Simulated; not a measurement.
# Ru2Fe4O8, PBE +U: a self-consistent calculation at fixed positions

Program: an electronic-structure code (development build), plane waves with its own PAW datasets. The cell is a known structure type with other elements put in, at an estimated volume. It was generated, and needn't be a real material.

## Input

Lengths are in Å, energies in eV and positions fractional. Keys for the starting density, mixing and convergence are left out.

```yaml
crystal:
  lattice:
    - [0.0, 4.10521482, 4.10521482]
    - [4.10521482, 0.0, 4.10521482]
    - [4.10521482, 4.10521482, 0.0]
  atoms:
    - { symbol: Ru, position: [0.0, 0.0, 0.0], spin: 2.0 }
    - { symbol: Ru, position: [0.25, 0.25, 0.25], spin: -2.0 }
    - { symbol: Fe, position: [0.625, 0.625, 0.625], spin: 4.0 }
    - { symbol: Fe, position: [0.125, 0.625, 0.625], spin: -4.0 }
    - { symbol: Fe, position: [0.625, 0.625, 0.125], spin: 4.0 }
    - { symbol: Fe, position: [0.625, 0.125, 0.625], spin: -4.0 }
    - { symbol: O, position: [0.375, 0.375, 0.375], spin: 0.0 }
    - { symbol: O, position: [0.375, 0.875, 0.875], spin: 0.0 }
    - { symbol: O, position: [0.375, 0.375, 0.875], spin: 0.0 }
    - { symbol: O, position: [0.875, 0.375, 0.875], spin: 0.0 }
    - { symbol: O, position: [0.875, 0.375, 0.375], spin: 0.0 }
    - { symbol: O, position: [0.875, 0.875, 0.875], spin: 0.0 }
    - { symbol: O, position: [0.375, 0.875, 0.375], spin: 0.0 }
    - { symbol: O, position: [0.875, 0.875, 0.375], spin: 0.0 }
kpoints:
  mp_grid: { grid: [4, 4, 4], shift: [0.0, 0.0, 0.0] }
magnetization:
  spin_polarized: true
scf:
  occupations: { method: cold, width: 0.092 }
hamiltonian:
  pseudopotentials: { kind: paw }
  xc: pbe
  hubbard:
    projectors: all-electron-ortho-atomic
    sites: [{ species: Fe, l: d, u_eff: 5.0 }]
basis:
  ecutwfc: 420
```

## Result

- Free energy: -34200.3083 eV per cell, -2442.8792 eV per atom (its zero depends on the PAW datasets)
- Energy extrapolated to zero smearing: -34200.3078 eV per cell
- Valence electrons: 144
- k-points at the start of the run: 18
- Spin: collinear
- Total spin moment of the cell: about 0.0 μB

Electrons near each atom are the smooth valence density's integral over a sphere (radii in Å: Ru 1.40, Fe 1.40, O 0.95). The spheres may overlap, only waves up to 11 Å⁻¹ are summed, and the values aren't ionic charges. The spin moments are the program's own, from other spheres that don't overlap.

| Atom | Electrons | Spin moment, μB |
|---|---|---|
| Ru 1 | 16.88 | 0.00 |
| Ru 2 | 16.88 | 0.00 |
| Fe 3 | 15.90 | 3.31 |
| Fe 4 | 15.90 | -3.31 |
| Fe 5 | 15.90 | 3.31 |
| Fe 6 | 15.90 | -3.31 |
| O 7 | 5.87 | -0.03 |
| O 8 | 5.87 | 0.03 |
| O 9 | 5.87 | -0.03 |
| O 10 | 5.87 | 0.03 |
| O 11 | 5.87 | 0.03 |
| O 12 | 5.87 | -0.03 |
| O 13 | 5.87 | 0.03 |
| O 14 | 5.87 | -0.03 |

Long-wave Fourier components of the smooth valence density, as its integral over the cell times exp(-iG·r), in electrons:

| h k l | d, Å | Re | Im |
|---|---|---|---|
| 0 0 1 | 4.740 | -6.65 | 6.65 |
| 0 1 0 | 4.740 | -6.65 | 6.65 |
| 1 0 0 | 4.740 | -6.65 | 6.65 |
| 1 1 1 | 4.740 | -6.65 | -6.65 |
| 0 1 -1 | 2.903 | 18.6 | 0.00 |
| 1 0 -1 | 2.903 | 18.6 | 0.00 |
| 1 1 2 | 2.903 | 18.6 | 0.00 |
| 1 2 1 | 2.903 | 18.6 | 0.00 |
| 1 -1 0 | 2.903 | 18.6 | 0.00 |
| 2 1 1 | 2.903 | 18.6 | 0.00 |
| 0 1 2 | 2.475 | 22.1 | 22.1 |
| 0 2 1 | 2.475 | 22.1 | 22.1 |
| 1 0 2 | 2.475 | 22.1 | 22.1 |
| 1 1 -1 | 2.475 | 22.1 | -22.1 |

This state isn't known to be the ground state.
